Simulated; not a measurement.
# La2In2Pd4, HSE06: a self-consistent calculation at fixed positions

Program: an electronic-structure code (development build), plane waves with its own PAW datasets. The cell matches entry 2000487 of the Crystallography Open Database, at 0.996 times its volume per atom.

## Input

Lengths are in Å, energies in eV and positions fractional. Keys for the starting density, mixing and convergence are left out.

```yaml
crystal:
  lattice:
    - [2.318742, 4.016174, 0.0]
    - [-2.318742, 4.016174, 0.0]
    - [0.0, 0.0, 9.339869]
  atoms:
    - { symbol: La, position: [0.3333, 0.3334, 0.25] }
    - { symbol: La, position: [0.6666, 0.6667, 0.75] }
    - { symbol: In, position: [0.0, 0.0, 0.0] }
    - { symbol: In, position: [0.0, 0.0, 0.5] }
    - { symbol: Pd, position: [0.3333, 0.3334, 0.5773] }
    - { symbol: Pd, position: [0.6666, 0.6667, 0.0773] }
    - { symbol: Pd, position: [0.3333, 0.3334, 0.9227] }
    - { symbol: Pd, position: [0.6667, 0.6667, 0.4227] }
kpoints:
  mp_grid: { grid: [3, 3, 1], shift: [0, 0, 0] }
magnetization:
  spin_polarized: false
scf:
  occupations: { method: methfessel_paxton, width: 0.2994 }
hamiltonian:
  pseudopotentials: { kind: paw }
  xc: hse06
basis:
  ecutwfc: 420
```

## Result

The hybrid ran on the mesh above. Its free energy and density were then corrected to a 5×5×2 mesh, by adding the change that a PBE run showed between the two meshes.

- Free energy: -51621.3288 eV per cell, -6452.6661 eV per atom (its zero depends on the PAW datasets)
- Valence electrons: 120
- k-points at the start of the run: 5
- Spin: not polarised

Electrons near each atom are the smooth valence density's integral over a sphere (radii in Å: La 1.40, In 1.40, Pd 1.40). The spheres may overlap, only waves up to 11 Å⁻¹ are summed, and the values aren't ionic charges.

| Atom | Electrons |
|---|---|
| La 1 | 8.16 |
| La 2 | 8.16 |
| In 3 | 11.58 |
| In 4 | 11.58 |
| Pd 5 | 17.39 |
| Pd 6 | 17.39 |
| Pd 7 | 17.39 |
| Pd 8 | 17.39 |

Long-wave Fourier components of the smooth valence density, as its integral over the cell times exp(-iG·r), in electrons:

| h k l | d, Å | Re | Im |
|---|---|---|---|
| 0 0 2 | 4.670 | 40.3 | 0.00 |
| 0 1 0 | 4.016 | -15.4 | 0.01 |
| 1 0 0 | 4.016 | -15.4 | -0.01 |
| 1 1 0 | 4.016 | -15.4 | 0.00 |
| 0 1 1 | 3.689 | 12.5 | 0.00 |
| 0 1 -1 | 3.689 | -12.5 | 0.00 |
| 1 0 1 | 3.689 | 12.5 | 0.00 |
| 1 0 -1 | 3.689 | -12.5 | 0.00 |
| 1 1 1 | 3.689 | -12.5 | 0.00 |
| 1 1 -1 | 3.689 | 12.5 | -0.01 |
| 0 1 2 | 3.045 | 6.02 | 0.00 |
| 0 1 -2 | 3.045 | 6.02 | 0.00 |
| 1 0 2 | 3.045 | 6.02 | 0.00 |
| 1 0 -2 | 3.045 | 6.02 | -0.01 |

This state isn't known to be the ground state.
